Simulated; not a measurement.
# Sr2Cl4O8, a composed functional: a self-consistent calculation at fixed positions

Program: an electronic-structure code (development build), plane waves with its own PAW datasets. The cell is a slab in vacuum. It was generated, and needn't be a real material.

## Input

Lengths are in Å, energies in eV and positions fractional. Keys for the starting density, mixing and convergence are left out.

```yaml
crystal:
  lattice:
    - [5.969416, 0.0, 0.0]
    - [-3.092468, 6.408647, 0.0]
    - [0.0, 0.0, 21.89893382]
  atoms:
    - { symbol: Sr, position: [0.762448, 0.49555, 0.48091894] }
    - { symbol: Sr, position: [0.287695, 0.505474, 0.60940333] }
    - { symbol: Cl, position: [0.43863, 0.849006, 0.48020703] }
    - { symbol: Cl, position: [0.086337, 0.142677, 0.47861526] }
    - { symbol: Cl, position: [0.607151, 0.148614, 0.61185325] }
    - { symbol: Cl, position: [0.960915, 0.854967, 0.61122169] }
    - { symbol: O, position: [0.223306, 0.704464, 0.51826469] }
    - { symbol: O, position: [0.321436, 0.291705, 0.51843986] }
    - { symbol: O, position: [0.99808, 0.281241, 0.44148405] }
    - { symbol: O, position: [0.513144, 0.706787, 0.44181751] }
    - { symbol: O, position: [0.832861, 0.288706, 0.57298805] }
    - { symbol: O, position: [0.725357, 0.710383, 0.57291493] }
    - { symbol: O, position: [0.011118, 0.711321, 0.38838781] }
    - { symbol: O, position: [0.496948, 0.292562, 0.38814675] }
kpoints:
  mp_grid: { grid: [4, 3, 1], shift: [0.5, 0.0, 0.0] }
magnetization:
  spin_polarized: false
scf:
  occupations: { method: fermi_dirac, width: 0.0184 }
  lower_state_search: "off"
hamiltonian:
  pseudopotentials: { kind: paw }
  xc: { exchange: { rpbe: 0.21, b88: 0.79 }, correlation: pbe }
efield:
  axis: 3
  dipole_correction: true
  amplitude: 0.297
basis:
  ecutwfc: 420
```

## Result

- Free energy: -15978.0938 eV per cell, -1141.2924 eV per atom (its zero depends on the PAW datasets)
- Energy extrapolated to zero smearing: -15978.0754 eV per cell
- Valence electrons: 96
- k-points at the start of the run: 6
- Spin: not polarised

Electrons near each atom are the smooth valence density's integral over a sphere (radii in Å: Sr 1.40, Cl 1.28, O 0.95). The spheres may overlap, only waves up to 11 Å⁻¹ are summed, and the values aren't ionic charges.

| Atom | Electrons |
|---|---|
| Sr 1 | 8.04 |
| Sr 2 | 7.97 |
| Cl 3 | 7.72 |
| Cl 4 | 7.31 |
| Cl 5 | 6.87 |
| Cl 6 | 6.74 |
| O 7 | 5.88 |
| O 8 | 5.75 |
| O 9 | 5.72 |
| O 10 | 5.75 |
| O 11 | 5.85 |
| O 12 | 5.80 |
| O 13 | 5.19 |
| O 14 | 5.18 |

Long-wave Fourier components of the smooth valence density, as its integral over the cell times exp(-iG·r), in electrons:

| h k l | d, Å | Re | Im |
|---|---|---|---|
| 0 0 1 | 21.899 | -84.3 | 6.50 |
| 0 0 2 | 10.950 | 54.9 | -8.94 |
| 0 0 3 | 7.300 | -21.0 | 5.92 |
| 0 1 0 | 6.409 | -12.9 | 0.01 |
| 0 1 1 | 6.151 | 11.5 | 1.12 |
| 0 1 -1 | 6.151 | 11.8 | -1.11 |
| 0 1 2 | 5.531 | -8.10 | -1.39 |
| 0 1 -2 | 5.531 | -8.62 | 1.32 |
| 0 0 4 | 5.475 | -3.89 | 0.65 |
| 1 -1 0 | 5.446 | 0.94 | 0.07 |
| 1 0 0 | 5.376 | 0.03 | 0.46 |
| 1 -1 1 | 5.285 | -5.78 | -1.29 |
| 1 -1 -1 | 5.285 | 4.13 | -1.52 |
| 1 0 1 | 5.221 | -2.06 | 0.35 |

This state isn't known to be the ground state.
